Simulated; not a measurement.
# BaNd2NiO5, r2SCAN: a self-consistent calculation at fixed positions

Program: an electronic-structure code (development build), plane waves with its own PAW datasets. The cell is a known structure type with other elements put in, at an estimated volume. It was generated, and needn't be a real material.

## Input

Lengths are in Å, energies in eV and positions fractional. Keys for the starting density, mixing and convergence are left out.

```yaml
crystal:
  lattice:
    - [0.0, 5.97489028, 0.0]
    - [3.8709158, 0.0, 0.0]
    - [1.9354579, 2.98744514, -5.878275]
  atoms:
    - { symbol: Ba, position: [0.0, 0.0, 0.0] }
    - { symbol: Nd, position: [0.7025, 0.2025, 0.595] }
    - { symbol: Nd, position: [0.2975, 0.7975, 0.405] }
    - { symbol: Ni, position: [0.5, 0.5, 0.0] }
    - { symbol: O, position: [0.115, 0.354, 0.292] }
    - { symbol: O, position: [0.593, 0.354, 0.292] }
    - { symbol: O, position: [0.885, 0.646, 0.708] }
    - { symbol: O, position: [0.407, 0.646, 0.708] }
    - { symbol: O, position: [0.5, 0.0, 0.0] }
kpoints:
  mp_grid: { grid: [4, 5, 3], shift: [0.5, 0.0, 0.5] }
magnetization:
  spin_polarized: true
scf:
  occupations: { method: fermi_dirac }
hamiltonian:
  pseudopotentials: { kind: paw }
  xc: r2scan
basis:
  ecutwfc: 500
```

## Result

- Free energy: -29356.5714 eV per cell, -3261.8413 eV per atom (its zero depends on the PAW datasets)
- Energy extrapolated to zero smearing: -29356.5712 eV per cell
- Valence electrons: 86
- k-points at the start of the run: 30 (the crystal's symmetry wasn't imposed)
- Spin: collinear
- Total spin moment of the cell: about 8.0 μB

Electrons near each atom are the smooth valence density's integral over a sphere (radii in Å: Ba 1.40, Nd 1.40, Ni 1.38, O 0.95). The spheres may overlap, only waves up to 11 Å⁻¹ are summed, and the values aren't ionic charges. The spin moments are the program's own, from other spheres that don't overlap.

| Atom | Electrons | Spin moment, μB |
|---|---|---|
| Ba 1 | 7.31 | 0.00 |
| Nd 2 | 11.56 | 2.91 |
| Nd 3 | 11.56 | 2.91 |
| Ni 4 | 17.67 | 1.59 |
| O 5 | 5.66 | 0.04 |
| O 6 | 5.66 | 0.04 |
| O 7 | 5.66 | 0.04 |
| O 8 | 5.66 | 0.04 |
| O 9 | 5.79 | 0.05 |

Long-wave Fourier components of the smooth valence density, as its integral over the cell times exp(-iG·r), in electrons:

| h k l | d, Å | Re | Im |
|---|---|---|---|
| 0 0 1 | 5.878 | 5.11 | 0.00 |
| 1 0 0 | 5.327 | -22.2 | 0.00 |
| 1 0 1 | 5.327 | -22.2 | 0.00 |
| 0 1 0 | 3.677 | -12.5 | 0.00 |
| 0 1 1 | 3.677 | -12.5 | 0.00 |
| 1 0 2 | 3.277 | -2.18 | 0.00 |
| 1 0 -1 | 3.277 | -2.18 | 0.00 |
| 1 1 1 | 3.249 | -0.21 | 0.00 |
| 1 -1 0 | 3.249 | -0.21 | 0.00 |
| 2 0 1 | 2.987 | 16.3 | 0.00 |
| 0 0 2 | 2.939 | 10.3 | 0.00 |
| 1 1 0 | 2.843 | 21.7 | 0.00 |
| 1 1 2 | 2.843 | 21.7 | 0.00 |
| 1 -1 1 | 2.843 | 21.7 | 0.00 |

This state isn't known to be the ground state. An open f shell has many self-consistent states, and a run often ends in a higher one.
